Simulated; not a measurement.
# Pt2LaGe2, PBE: a self-consistent calculation at fixed positions

Program: an electronic-structure code (development build), plane waves with its own PAW datasets. The cell is a known structure type with other elements put in, at an estimated volume. It was generated, and needn't be a real material.

## Input

Lengths are in Å, energies in eV and positions fractional. Keys for the starting density, mixing and convergence are left out.

```yaml
crystal:
  lattice:
    - [0.0, 4.308431, 0.0]
    - [4.308431, 0.0, 0.0]
    - [2.154216, 2.154216, -5.064403]
  atoms:
    - { symbol: Pt, position: [0.75, 0.25, 0.5] }
    - { symbol: Pt, position: [0.25, 0.75, 0.5] }
    - { symbol: La, position: [0.0, 0.0, 0.0] }
    - { symbol: Ge, position: [0.375, 0.375, 0.25] }
    - { symbol: Ge, position: [0.625, 0.625, 0.75] }
kpoints:
  mp_grid: { grid: [5, 5, 4], shift: [0.0, 0.0, 0.0] }
magnetization:
  spin_polarized: false
scf:
  occupations: { method: fermi_dirac, width: 0.0411 }
  lower_state_search: "off"
hamiltonian:
  pseudopotentials: { kind: paw }
  xc: pbe
basis:
  ecutwfc: 420
```

## Result

- Free energy: -39890.2443 eV per cell, -7978.0489 eV per atom (its zero depends on the PAW datasets)
- Energy extrapolated to zero smearing: -39890.2360 eV per cell
- Valence electrons: 75
- k-points at the start of the run: 33
- Spin: not polarised

Electrons near each atom are the smooth valence density's integral over a sphere (radii in Å: Pt 1.40, La 1.40, Ge 1.40). The spheres may overlap, only waves up to 11 Å⁻¹ are summed, and the values aren't ionic charges.

| Atom | Electrons |
|---|---|
| Pt 1 | 17.19 |
| Pt 2 | 17.19 |
| La 3 | 8.23 |
| Ge 4 | 13.36 |
| Ge 5 | 13.36 |

Long-wave Fourier components of the smooth valence density, as its integral over the cell times exp(-iG·r), in electrons:

| h k l | d, Å | Re | Im |
|---|---|---|---|
| 0 0 1 | 5.064 | -22.4 | 0.00 |
| 0 1 0 | 3.965 | -9.76 | 0.00 |
| 0 1 1 | 3.965 | -9.76 | 0.00 |
| 1 0 1 | 3.965 | -9.76 | 0.00 |
| 1 0 0 | 3.965 | -9.76 | 0.00 |
| 1 1 1 | 3.046 | 1.45 | 0.00 |
| 1 -1 0 | 3.046 | 1.44 | 0.00 |
| 0 1 2 | 2.658 | 15.8 | 0.00 |
| 0 1 -1 | 2.658 | 15.8 | 0.00 |
| 1 0 2 | 2.658 | 15.8 | 0.00 |
| 1 0 -1 | 2.658 | 15.8 | 0.00 |
| 1 1 2 | 2.611 | 21.8 | 0.00 |
| 1 1 0 | 2.611 | 21.8 | 0.00 |
| 1 -1 1 | 2.611 | 21.8 | 0.00 |

This state isn't known to be the ground state.
